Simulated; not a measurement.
# Zr2O2Si2, LC-ωPBE: a self-consistent calculation at fixed positions

Program: an electronic-structure code (development build), plane waves with its own PAW datasets. The cell is strained, with displaced atoms. It was generated, and needn't be a real material.

## Input

Lengths are in Å, energies in eV and positions fractional. Keys for the starting density, mixing and convergence are left out.

```yaml
crystal:
  lattice:
    - [3.52223, -0.017924, -0.003569]
    - [-0.017924, 3.500126, 0.00821]
    - [-0.008041, 0.018496, 7.892828]
  atoms:
    - { symbol: Zr, position: [0.968411, 0.462865, 0.295458] }
    - { symbol: Zr, position: [0.578091, 0.958654, 0.752778] }
    - { symbol: O, position: [0.010161, 0.527706, 0.607416] }
    - { symbol: O, position: [0.497522, 0.068018, 0.360131] }
    - { symbol: Si, position: [0.004974, 0.972737, 0.996982] }
    - { symbol: Si, position: [0.526954, 0.487184, 0.986865] }
kpoints:
  mp_grid: { grid: [3, 3, 1], shift: [0, 0, 0] }
magnetization:
  spin_polarized: false
scf:
  occupations: { method: fermi_dirac }
hamiltonian:
  pseudopotentials: { kind: paw }
  xc: lc_wpbe
basis:
  ecutwfc: 420
```

## Result

The hybrid ran on the mesh above. Its free energy and density were then corrected to a 5×5×3 mesh, by adding the change that a PBE run showed between the two meshes.

- Free energy: -10778.7002 eV per cell, -1796.4500 eV per atom (its zero depends on the PAW datasets)
- Valence electrons: 44
- k-points at the start of the run: 5
- Spin: not polarised

Electrons near each atom are the smooth valence density's integral over a sphere (radii in Å: Zr 1.40, O 0.95, Si 1.40). The spheres may overlap, only waves up to 11 Å⁻¹ are summed, and the values aren't ionic charges.

| Atom | Electrons |
|---|---|
| Zr 1 | 9.58 |
| Zr 2 | 9.92 |
| O 3 | 5.53 |
| O 4 | 5.59 |
| Si 5 | 3.83 |
| Si 6 | 3.84 |

Long-wave Fourier components of the smooth valence density, as its integral over the cell times exp(-iG·r), in electrons:

| h k l | d, Å | Re | Im |
|---|---|---|---|
| 0 0 1 | 7.893 | -4.25 | -0.01 |
| 0 0 2 | 3.946 | -9.81 | 4.77 |
| 1 0 0 | 3.522 | 0.58 | 4.49 |
| 0 1 0 | 3.500 | -0.31 | -0.85 |
| 1 0 -1 | 3.219 | -0.81 | 5.13 |
| 1 0 1 | 3.214 | -4.17 | -4.55 |
| 0 1 1 | 3.205 | -2.31 | 6.69 |
| 0 1 -1 | 3.194 | 7.78 | -4.20 |
| 0 0 3 | 2.631 | 9.52 | 0.41 |
| 1 0 -2 | 2.630 | 2.83 | 2.76 |
| 1 0 2 | 2.625 | 1.07 | -8.89 |
| 0 1 2 | 2.625 | 0.63 | 5.51 |
| 0 1 -2 | 2.612 | -5.24 | -4.99 |
| 1 -1 0 | 2.495 | -14.1 | 0.93 |

This state isn't known to be the ground state.
